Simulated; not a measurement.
# CsCdBr3, r2SCAN: a self-consistent calculation at fixed positions

Program: an electronic-structure code (development build), plane waves with its own PAW datasets. The cell is strained, with displaced atoms. It was generated, and needn't be a real material.

## Input

Lengths are in Å, energies in eV and positions fractional. Keys for the starting density, mixing and convergence are left out.

```yaml
crystal:
  lattice:
    - [5.242255, 0.012201, 0.02113]
    - [0.012201, 5.191692, 0.004727]
    - [0.02113, 0.004727, 5.23877]
  atoms:
    - { symbol: Cs, position: [0.001883, 0.99304, 0.995904] }
    - { symbol: Cd, position: [0.504023, 0.502183, 0.509423] }
    - { symbol: Br, position: [0.002703, 0.494427, 0.496037] }
    - { symbol: Br, position: [0.507934, 0.997446, 0.503262] }
    - { symbol: Br, position: [0.500679, 0.494465, 0.006583] }
kpoints:
  mp_grid: { grid: [4, 4, 4], shift: [0.0, 0.0, 0.5] }
magnetization:
  spin_polarized: false
scf:
  occupations: { method: fermi_dirac }
  lower_state_search: "off"
hamiltonian:
  pseudopotentials: { kind: paw }
  xc: r2scan
basis:
  ecutwfc: 500
```

## Result

- Free energy: -22339.4864 eV per cell, -4467.8973 eV per atom (its zero depends on the PAW datasets)
- Energy extrapolated to zero smearing: -22339.4864 eV per cell
- Valence electrons: 50
- k-points at the start of the run: 32
- Spin: not polarised

Electrons near each atom are the smooth valence density's integral over a sphere (radii in Å: Cs 1.40, Cd 1.40, Br 1.40). The spheres may overlap, only waves up to 11 Å⁻¹ are summed, and the values aren't ionic charges.

| Atom | Electrons |
|---|---|
| Cs 1 | 6.69 |
| Cd 2 | 18.79 |
| Br 3 | 6.22 |
| Br 4 | 6.23 |
| Br 5 | 6.22 |

Long-wave Fourier components of the smooth valence density, as the integral over the cell of the density times exp(-iG·r), in electrons:

| h k l | d, Å | Re | Im |
|---|---|---|---|
| 1 0 0 | 5.242 | -16.4 | 0.56 |
| 0 0 1 | 5.239 | -16.4 | 0.93 |
| 0 1 0 | 5.192 | -16.4 | 0.21 |
| 1 0 1 | 3.720 | 15.3 | -1.35 |
| 1 1 0 | 3.697 | 15.3 | -0.27 |
| 0 1 1 | 3.691 | 15.2 | -0.53 |
| 1 0 -1 | 3.691 | 15.3 | 0.26 |
| 0 1 -1 | 3.684 | 15.2 | 0.35 |
| 1 -1 0 | 3.680 | 15.2 | -0.09 |
| 1 1 1 | 3.031 | -1.56 | 1.44 |
| 1 -1 1 | 3.018 | -1.67 | 0.29 |
| 1 1 -1 | 3.011 | -1.72 | -0.10 |
| 1 -1 -1 | 3.005 | -1.75 | -1.24 |
| 2 0 0 | 2.621 | 20.8 | -0.97 |

This state isn't known to be the ground state.
